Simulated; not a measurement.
# Ba4Sb4Zn2, a composed functional: a self-consistent calculation at fixed positions

Program: an electronic-structure code (development build), plane waves with its own PAW datasets. The cell is disordered. It was generated, and needn't be a real material.

## Input

Lengths are in Å, energies in eV and positions fractional. Keys for the starting density, mixing and convergence are left out.

```yaml
crystal:
  lattice:
    - [7.964756, -1.859584, 0.339718]
    - [0.15849, 6.311391, -1.191205]
    - [-0.862144, 0.423415, 7.366796]
  atoms:
    - { symbol: Ba, position: [0.987229, 0.912945, 0.289019] }
    - { symbol: Ba, position: [0.435039, 0.247382, 0.235285] }
    - { symbol: Ba, position: [0.815323, 0.763975, 0.763707] }
    - { symbol: Ba, position: [0.157434, 0.502701, 0.558855] }
    - { symbol: Sb, position: [0.094314, 0.22949, 0.925163] }
    - { symbol: Sb, position: [0.853605, 0.361833, 0.1915] }
    - { symbol: Sb, position: [0.444098, 0.917482, 0.828469] }
    - { symbol: Sb, position: [0.481119, 0.374437, 0.80545] }
    - { symbol: Zn, position: [0.241414, 0.668848, 0.050054] }
    - { symbol: Zn, position: [0.527564, 0.861541, 0.45885] }
kpoints:
  mp_grid: { grid: [3, 3, 3], shift: [0.5, 0.0, 0.0] }
magnetization:
  spin_polarized: false
scf:
  occupations: { method: fermi_dirac }
  lower_state_search: "off"
hamiltonian:
  pseudopotentials: { kind: paw }
  xc: { exchange: b88, correlation: pbe }
basis:
  ecutwfc: 420
```

## Result

- Free energy: -56573.1397 eV per cell, -5657.3140 eV per atom (its zero depends on the PAW datasets)
- Energy extrapolated to zero smearing: -56573.0604 eV per cell
- Valence electrons: 124
- k-points at the start of the run: 14
- Spin: not polarised

Electrons near each atom are the smooth valence density's integral over a sphere (radii in Å: Ba 1.40, Sb 1.40, Zn 1.40). The spheres may overlap, only waves up to 11 Å⁻¹ are summed, and the values aren't ionic charges.

| Atom | Electrons |
|---|---|
| Ba 1 | 7.38 |
| Ba 2 | 7.39 |
| Ba 3 | 7.38 |
| Ba 4 | 7.42 |
| Sb 5 | 13.09 |
| Sb 6 | 13.11 |
| Sb 7 | 13.10 |
| Sb 8 | 13.07 |
| Zn 9 | 11.02 |
| Zn 10 | 10.97 |

Long-wave Fourier components of the smooth valence density, as its integral over the cell times exp(-iG·r), in electrons:

| h k l | d, Å | Re | Im |
|---|---|---|---|
| 1 0 0 | 7.956 | -8.92 | -14.3 |
| 0 0 1 | 7.316 | 19.9 | 6.87 |
| 0 1 0 | 6.213 | -3.27 | -4.02 |
| 1 0 -1 | 5.724 | -1.36 | 6.95 |
| 1 -1 0 | 5.523 | -10.5 | 11.1 |
| 0 1 -1 | 5.137 | -0.68 | -16.3 |
| 1 0 1 | 5.101 | 16.0 | -29.5 |
| 1 -1 1 | 4.530 | -4.57 | 11.3 |
| 1 1 0 | 4.444 | -7.95 | -6.28 |
| 0 1 1 | 4.416 | -10.2 | -11.1 |
| 1 -1 -1 | 4.295 | 2.57 | -16.6 |
| 1 1 -1 | 4.129 | 14.1 | 5.51 |
| 2 0 0 | 3.978 | 22.4 | 9.07 |
| 2 -1 0 | 3.746 | 18.4 | 10.8 |

This state isn't known to be the ground state.
